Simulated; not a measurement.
# NaOCN, LDA: a self-consistent calculation at fixed positions

Program: an electronic-structure code (development build), plane waves with its own PAW datasets. The cell matches entry 1010310 of the Crystallography Open Database, at 0.985 times its volume per atom.

## Input

Lengths are in Å, energies in eV and positions fractional. Keys for the starting density, mixing and convergence are left out.

```yaml
crystal:
  lattice:
    - [1.168933, -3.359544, 0.0]
    - [0.0, 1.883132, -3.017741]
    - [4.243253, 3.359544, 0.0]
  atoms:
    - { symbol: Na, position: [0.5, 0.5, 0.5] }
    - { symbol: O, position: [0.92, 0.08, 0.76] }
    - { symbol: C, position: [0.995, 0.005, 0.985] }
    - { symbol: "N", position: [0.075, 0.925, 0.225] }
kpoints:
  mp_grid: { grid: [6, 6, 4], shift: [0.0, 0.0, 0.5] }
magnetization:
  spin_polarized: false
scf:
  occupations: { method: cold, width: 0.0209 }
  lower_state_search: "off"
hamiltonian:
  pseudopotentials: { kind: paw }
  xc: lda
basis:
  ecutwfc: 420
```

## Result

- Free energy: -2639.3678 eV per cell, -659.8420 eV per atom (its zero depends on the PAW datasets)
- Energy extrapolated to zero smearing: -2639.3678 eV per cell
- Valence electrons: 24
- k-points at the start of the run: 42
- Spin: not polarised

Electrons near each atom are the smooth valence density's integral over a sphere (radii in Å: Na 1.40, O 0.95, C 1.06, N 1.02). The spheres may overlap, only waves up to 11 Å⁻¹ are summed, and the values aren't ionic charges.

| Atom | Electrons |
|---|---|
| Na 1 | 8.35 |
| O 2 | 6.15 |
| C 3 | 5.96 |
| N 4 | 5.30 |

Long-wave Fourier components of the smooth valence density, as its integral over the cell times exp(-iG·r), in electrons:

| h k l | d, Å | Re | Im |
|---|---|---|---|
| 0 0 1 | 5.007 | -3.75 | 1.14 |
| 1 -1 -1 | 3.018 | 2.47 | -0.64 |
| 0 1 0 | 3.018 | 2.47 | -0.64 |
| 1 0 0 | 3.018 | 2.47 | 0.64 |
| 0 1 1 | 2.850 | 12.8 | 1.08 |
| 1 -1 0 | 2.850 | 12.8 | 1.08 |
| 1 0 -1 | 2.850 | 12.8 | -1.08 |
| 0 0 2 | 2.504 | 1.15 | -0.26 |
| 1 0 1 | 2.382 | 5.11 | 0.97 |
| 1 -1 -2 | 2.382 | 5.11 | -0.97 |
| 0 1 -1 | 2.382 | 5.11 | -0.97 |
| 0 1 2 | 2.151 | -8.63 | 0.50 |
| 1 0 -2 | 2.151 | -8.63 | -0.50 |
| 1 -1 1 | 2.151 | -8.63 | 0.50 |

This state isn't known to be the ground state.
